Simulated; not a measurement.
# Se4ScGe2, r2SCAN: a self-consistent calculation at fixed positions

Program: an electronic-structure code (development build), plane waves with its own PAW datasets. The cell is a known structure type with other elements put in, at an estimated volume. It was generated, and needn't be a real material.

## Input

Lengths are in Å, energies in eV and positions fractional. Keys for the starting density, mixing and convergence are left out.

```yaml
crystal:
  lattice:
    - [0.0, 5.785139, 0.0]
    - [5.785139, 0.0, 0.0]
    - [2.892569, 2.892569, -5.483447]
  atoms:
    - { symbol: Se, position: [0.382, 0.361, 0.766] }
    - { symbol: Se, position: [0.639, 0.148, 0.234] }
    - { symbol: Se, position: [0.852, 0.873, 0.766] }
    - { symbol: Se, position: [0.127, 0.618, 0.234] }
    - { symbol: Sc, position: [0.25, 0.75, 0.5] }
    - { symbol: Ge, position: [0.75, 0.25, 0.5] }
    - { symbol: Ge, position: [0.0, 0.0, 0.0] }
kpoints:
  mp_grid: { grid: [4, 4, 4], shift: [0.0, 0.0, 0.5] }
magnetization:
  spin_polarized: false
scf:
  occupations: { method: methfessel_paxton, width: 0.0504 }
  lower_state_search: "off"
hamiltonian:
  pseudopotentials: { kind: paw }
  xc: r2scan
basis:
  ecutwfc: 500
```

## Result

- Free energy: -32662.1264 eV per cell, -4666.0181 eV per atom (its zero depends on the PAW datasets)
- Energy extrapolated to zero smearing: -32662.1262 eV per cell
- Valence electrons: 103
- k-points at the start of the run: 12
- Spin: not polarised

Electrons near each atom are the smooth valence density's integral over a sphere (radii in Å: Se 1.40, Sc 1.40, Ge 1.40). The spheres may overlap, only waves up to 11 Å⁻¹ are summed, and the values aren't ionic charges.

| Atom | Electrons |
|---|---|
| Se 1 | 15.13 |
| Se 2 | 15.13 |
| Se 3 | 15.13 |
| Se 4 | 15.13 |
| Sc 5 | 9.59 |
| Ge 6 | 12.95 |
| Ge 7 | 12.94 |

Long-wave Fourier components of the smooth valence density, as its integral over the cell times exp(-iG·r), in electrons:

| h k l | d, Å | Re | Im |
|---|---|---|---|
| 0 0 1 | 5.483 | -3.23 | 0.00 |
| 0 1 0 | 5.117 | 10.7 | -5.70 |
| 0 1 1 | 5.117 | 10.7 | 5.70 |
| 1 0 0 | 5.117 | 10.7 | 5.70 |
| 1 0 1 | 5.117 | 10.7 | -5.70 |
| 1 -1 0 | 4.091 | -7.86 | 0.00 |
| 1 1 1 | 4.091 | -7.86 | 0.00 |
| 1 1 2 | 3.279 | 26.8 | -45.8 |
| 1 -1 1 | 3.279 | 26.8 | 45.8 |
| 1 -1 -1 | 3.279 | 26.8 | -45.8 |
| 1 1 0 | 3.279 | 26.8 | 45.8 |
| 0 1 -1 | 3.090 | 10.4 | 0.94 |
| 0 1 2 | 3.090 | 10.4 | -0.94 |
| 1 0 2 | 3.090 | 10.4 | 0.94 |

This state isn't known to be the ground state.
